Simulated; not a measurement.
# S6P2Tl2, a composed functional: a self-consistent calculation at fixed positions

Program: an electronic-structure code (development build), plane waves with its own PAW datasets. The cell is strained, with displaced atoms. It was generated, and needn't be a real material.

## Input

Lengths are in Å, energies in eV and positions fractional. Keys for the starting density, mixing and convergence are left out.

```yaml
crystal:
  lattice:
    - [0.047975, 6.841957, -0.003421]
    - [3.899634, -3.39561, 4.473835]
    - [3.9373, 3.450824, -4.464768]
  atoms:
    - { symbol: S, position: [0.507588, 0.303129, 0.295851] }
    - { symbol: S, position: [0.466808, 0.683098, 0.711676] }
    - { symbol: P, position: [0.33173, 0.341187, 0.660661] }
    - { symbol: P, position: [0.661492, 0.625525, 0.326605] }
    - { symbol: Tl, position: [0.022851, 0.743089, 0.719983] }
    - { symbol: Tl, position: [0.992839, 0.286224, 0.272753] }
    - { symbol: S, position: [0.470437, 0.243226, 0.794266] }
    - { symbol: S, position: [0.975539, 0.225026, 0.796224] }
    - { symbol: S, position: [0.557132, 0.77104, 0.220562] }
    - { symbol: S, position: [0.021213, 0.758754, 0.21325] }
kpoints:
  mp_grid: { grid: [4, 3, 3], shift: [0.0, 0.5, 0.5] }
magnetization:
  spin_polarized: false
scf:
  occupations: { method: fermi_dirac }
  lower_state_search: "off"
hamiltonian:
  pseudopotentials: { kind: paw }
  xc: { exchange: rpbe, correlation: lda }
basis:
  ecutwfc: 420
```

## Result

- Free energy: -30194.9138 eV per cell, -3019.4914 eV per atom (its zero depends on the PAW datasets)
- Energy extrapolated to zero smearing: -30194.9133 eV per cell
- Valence electrons: 72
- k-points at the start of the run: 19
- Spin: not polarised

Electrons near each atom are the smooth valence density's integral over a sphere (radii in Å: S 1.32, P 1.39, Tl 1.40). The spheres may overlap, only waves up to 11 Å⁻¹ are summed, and the values aren't ionic charges.

| Atom | Electrons |
|---|---|
| S 1 | 5.77 |
| S 2 | 5.57 |
| P 3 | 5.78 |
| P 4 | 5.98 |
| Tl 5 | 11.16 |
| Tl 6 | 11.16 |
| S 7 | 5.46 |
| S 8 | 5.57 |
| S 9 | 5.58 |
| S 10 | 5.55 |

Long-wave Fourier components of the smooth valence density, as the integral over the cell of the density times exp(-iG·r), in electrons:

| h k l | d, Å | Re | Im |
|---|---|---|---|
| 0 1 0 | 5.898 | -9.19 | -0.27 |
| 0 0 1 | 5.885 | -4.98 | -0.29 |
| 1 -1 1 | 5.435 | 7.45 | 1.21 |
| 1 0 0 | 5.429 | 8.23 | -0.94 |
| 1 0 1 | 5.190 | 10.3 | 0.49 |
| 1 -1 0 | 5.118 | 5.69 | -0.65 |
| 0 1 -1 | 4.468 | 8.82 | -2.41 |
| 0 1 1 | 3.918 | -2.54 | 1.26 |
| 2 -1 1 | 3.421 | 12.9 | 2.26 |
| 1 1 0 | 3.387 | 0.27 | 0.67 |
| 1 -1 2 | 3.385 | -2.67 | -0.04 |
| 1 -2 1 | 3.369 | -2.93 | -0.23 |
| 1 0 -1 | 3.362 | -5.76 | 0.60 |
| 1 1 1 | 3.196 | -12.5 | 2.90 |

This state isn't known to be the ground state.
